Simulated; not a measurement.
# ZnWIr6Sr2, HSE06: a self-consistent calculation at fixed positions

Program: an electronic-structure code (development build), plane waves with its own PAW datasets. The cell is a known structure type with other elements put in, at an estimated volume. It was generated, and needn't be a real material.

## Input

Lengths are in Å, energies in eV and positions fractional. Keys for the starting density, mixing and convergence are left out.

```yaml
crystal:
  lattice:
    - [0.0, 4.398121, 4.398121]
    - [4.398121, 0.0, 4.398121]
    - [4.398121, 4.398121, 0.0]
  atoms:
    - { symbol: Zn, position: [0.5, 0.5, 0.5] }
    - { symbol: W, position: [0.0, 0.0, 0.0] }
    - { symbol: Ir, position: [0.725, 0.275, 0.275] }
    - { symbol: Ir, position: [0.275, 0.725, 0.275] }
    - { symbol: Ir, position: [0.275, 0.725, 0.725] }
    - { symbol: Ir, position: [0.725, 0.275, 0.725] }
    - { symbol: Ir, position: [0.275, 0.275, 0.725] }
    - { symbol: Ir, position: [0.725, 0.725, 0.275] }
    - { symbol: Sr, position: [0.25, 0.25, 0.25] }
    - { symbol: Sr, position: [0.75, 0.75, 0.75] }
kpoints:
  mp_grid: { grid: [2, 2, 2], shift: [0, 0, 0] }
magnetization:
  spin_polarized: false
scf:
  occupations: { method: fermi_dirac }
hamiltonian:
  pseudopotentials: { kind: paw }
  xc: hse06
basis:
  ecutwfc: 420
```

## Result

The hybrid ran on the mesh above. Its free energy and density were then corrected to a 4×4×4 mesh, by adding the change that a PBE run showed between the two meshes.

- Free energy: -92402.3828 eV per cell, -9240.2383 eV per atom (its zero depends on the PAW datasets)
- Valence electrons: 148
- k-points at the start of the run: 3
- Spin: not polarised

Electrons near each atom are the smooth valence density's integral over a sphere (radii in Å: Zn 1.40, W 1.40, Ir 1.40, Sr 1.40). The spheres may overlap, only waves up to 11 Å⁻¹ are summed, and the values aren't ionic charges.

| Atom | Electrons |
|---|---|
| Zn 1 | 17.31 |
| W 2 | 13.18 |
| Ir 3 | 16.51 |
| Ir 4 | 16.51 |
| Ir 5 | 16.51 |
| Ir 6 | 16.51 |
| Ir 7 | 16.51 |
| Ir 8 | 16.51 |
| Sr 9 | 8.21 |
| Sr 10 | 8.21 |

Long-wave Fourier components of the smooth valence density, as its integral over the cell times exp(-iG·r), in electrons:

| h k l | d, Å | Re | Im |
|---|---|---|---|
| 0 0 1 | 5.079 | -12.6 | 0.00 |
| 0 1 0 | 5.079 | -12.6 | 0.00 |
| 1 0 0 | 5.079 | -12.6 | 0.00 |
| 1 1 1 | 5.079 | -12.6 | 0.00 |
| 0 1 1 | 4.398 | 34.2 | 0.00 |
| 1 0 1 | 4.398 | 34.2 | 0.00 |
| 1 1 0 | 4.398 | 34.2 | 0.00 |
| 0 1 -1 | 3.110 | 7.19 | 0.00 |
| 1 0 -1 | 3.110 | 7.19 | 0.00 |
| 1 1 2 | 3.110 | 7.19 | 0.00 |
| 1 2 1 | 3.110 | 7.19 | 0.00 |
| 1 -1 0 | 3.110 | 7.19 | 0.00 |
| 2 1 1 | 3.110 | 7.19 | 0.00 |
| 0 1 2 | 2.652 | 0.86 | 0.00 |

This state isn't known to be the ground state.
